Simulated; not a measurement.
# Tl2Ga2S4, r2SCAN: a self-consistent calculation at fixed positions

Program: an electronic-structure code (development build), plane waves with its own PAW datasets. The cell is a known structure type with other elements put in, then strained and with its atoms displaced. It was generated, and needn't be a real material.

## Input

Lengths are in Å, energies in eV and positions fractional. Keys for the starting density, mixing and convergence are left out.

```yaml
crystal:
  lattice:
    - [0.029998, 0.00088, 6.236189]
    - [3.893613, -3.93625, 3.136366]
    - [3.920664, 3.993299, -3.09872]
  atoms:
    - { symbol: Tl, position: [0.245152, 0.030964, 0.024279] }
    - { symbol: Tl, position: [0.792102, 0.986365, 0.004976] }
    - { symbol: Ga, position: [0.765348, 0.472723, 0.524449] }
    - { symbol: Ga, position: [0.234738, 0.511117, 0.521723] }
    - { symbol: S, position: [0.644885, 0.511303, 0.834963] }
    - { symbol: S, position: [0.175547, 0.196262, 0.506332] }
    - { symbol: S, position: [0.292704, 0.554388, 0.136867] }
    - { symbol: S, position: [0.856265, 0.785747, 0.508204] }
kpoints:
  mp_grid: { grid: [4, 3, 3], shift: [0.0, 0.0, 0.0] }
magnetization:
  spin_polarized: false
scf:
  occupations: { method: gaussian, width: 0.0129 }
  lower_state_search: "off"
hamiltonian:
  pseudopotentials: { kind: paw }
  xc: r2scan
basis:
  ecutwfc: 500
```

## Result

- Free energy: -34125.3423 eV per cell, -4265.6678 eV per atom (its zero depends on the PAW datasets)
- Energy extrapolated to zero smearing: -34125.3423 eV per cell
- Valence electrons: 76
- k-points at the start of the run: 19
- Spin: not polarised

Electrons near each atom are the smooth valence density's integral over a sphere (radii in Å: Tl 1.40, Ga 1.40, S 1.32). The spheres may overlap, only waves up to 11 Å⁻¹ are summed, and the values aren't ionic charges.

| Atom | Electrons |
|---|---|
| Tl 1 | 11.20 |
| Tl 2 | 11.20 |
| Ga 3 | 11.99 |
| Ga 4 | 12.37 |
| S 5 | 5.27 |
| S 6 | 5.41 |
| S 7 | 5.17 |
| S 8 | 5.47 |

Long-wave Fourier components of the smooth valence density, as the integral over the cell of the density times exp(-iG·r), in electrons:

| h k l | d, Å | Re | Im |
|---|---|---|---|
| 0 0 1 | 5.606 | -5.52 | 2.25 |
| 0 1 0 | 5.526 | -8.39 | -0.16 |
| 1 0 0 | 4.902 | 5.84 | -1.66 |
| 1 1 -1 | 4.901 | 3.56 | 0.12 |
| 1 1 0 | 4.897 | -0.19 | 0.27 |
| 1 0 -1 | 4.851 | 1.54 | 0.33 |
| 0 1 -1 | 3.965 | 30.3 | 5.73 |
| 0 1 1 | 3.907 | 31.4 | -4.04 |
| 2 1 -1 | 3.118 | -20.4 | -0.87 |
| 1 0 1 | 3.095 | -9.02 | -1.13 |
| 1 1 -2 | 3.083 | -6.49 | 1.16 |
| 1 1 1 | 3.080 | 8.12 | 0.35 |
| 1 2 -1 | 3.068 | 7.76 | 0.74 |
| 1 0 -2 | 3.057 | 13.4 | 0.70 |

This state isn't known to be the ground state.
